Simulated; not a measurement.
# Co2N4C2, PBE: a self-consistent calculation at fixed positions

Program: an electronic-structure code (development build), plane waves with its own PAW datasets. The cell is strained, with displaced atoms. It was generated, and needn't be a real material.

## Input

Lengths are in Å, energies in eV and positions fractional. Keys for the starting density, mixing and convergence are left out.

```yaml
crystal:
  lattice:
    - [1.642422, 2.805842, -0.036857]
    - [-1.677996, 2.826381, -0.043168]
    - [0.018445, -0.135033, 9.558471]
  atoms:
    - { symbol: Co, position: [0.015208, 0.983021, 0.500929] }
    - { symbol: Co, position: [0.996183, 0.00858, 0.000715] }
    - { symbol: "N", position: [0.66168, 0.666531, 0.380138] }
    - { symbol: "N", position: [0.333533, 0.324765, 0.879208] }
    - { symbol: "N", position: [0.671657, 0.678153, 0.12338] }
    - { symbol: "N", position: [0.323487, 0.334807, 0.619709] }
    - { symbol: C, position: [0.672658, 0.650441, 0.250633] }
    - { symbol: C, position: [0.333784, 0.323219, 0.753119] }
kpoints:
  mp_grid: { grid: [6, 6, 2], shift: [0.5, 0.0, 0.5] }
magnetization:
  spin_polarized: false
scf:
  occupations: { method: fermi_dirac }
  lower_state_search: "off"
hamiltonian:
  pseudopotentials: { kind: paw }
  xc: pbe
basis:
  ecutwfc: 420
```

## Result

- Free energy: -12286.2261 eV per cell, -1535.7783 eV per atom (its zero depends on the PAW datasets)
- Energy extrapolated to zero smearing: -12286.1140 eV per cell
- Valence electrons: 62
- k-points at the start of the run: 36
- Spin: not polarised

Electrons near each atom are the smooth valence density's integral over a sphere (radii in Å: Co 1.39, N 1.02, C 1.06). The spheres may overlap, only waves up to 11 Å⁻¹ are summed, and the values aren't ionic charges.

| Atom | Electrons |
|---|---|
| Co 1 | 16.33 |
| Co 2 | 16.29 |
| N 3 | 5.27 |
| N 4 | 5.34 |
| N 5 | 5.30 |
| N 6 | 5.19 |
| C 7 | 5.22 |
| C 8 | 5.15 |

Long-wave Fourier components of the smooth valence density, as the integral over the cell of the density times exp(-iG·r), in electrons:

| h k l | d, Å | Re | Im |
|---|---|---|---|
| 0 0 1 | 9.556 | -0.04 | -0.04 |
| 0 0 2 | 4.778 | 24.4 | -0.18 |
| 0 0 3 | 3.185 | -0.34 | 0.18 |
| 0 1 0 | 2.876 | 16.1 | 0.52 |
| 1 0 0 | 2.845 | 16.0 | -0.92 |
| 1 1 0 | 2.815 | 15.3 | -0.41 |
| 0 1 -1 | 2.767 | -10.6 | -2.27 |
| 0 1 1 | 2.740 | 11.2 | -1.74 |
| 1 0 -1 | 2.735 | -10.8 | 1.41 |
| 1 1 -1 | 2.721 | 10.3 | -0.02 |
| 1 0 1 | 2.718 | 10.9 | 1.58 |
| 1 1 1 | 2.680 | -10.6 | -0.47 |
| 0 1 -2 | 2.483 | 23.6 | 0.94 |
| 1 0 -2 | 2.456 | 23.6 | -0.34 |

This state isn't known to be the ground state. Spin polarisation was switched off, and a magnetic state may lie much lower.
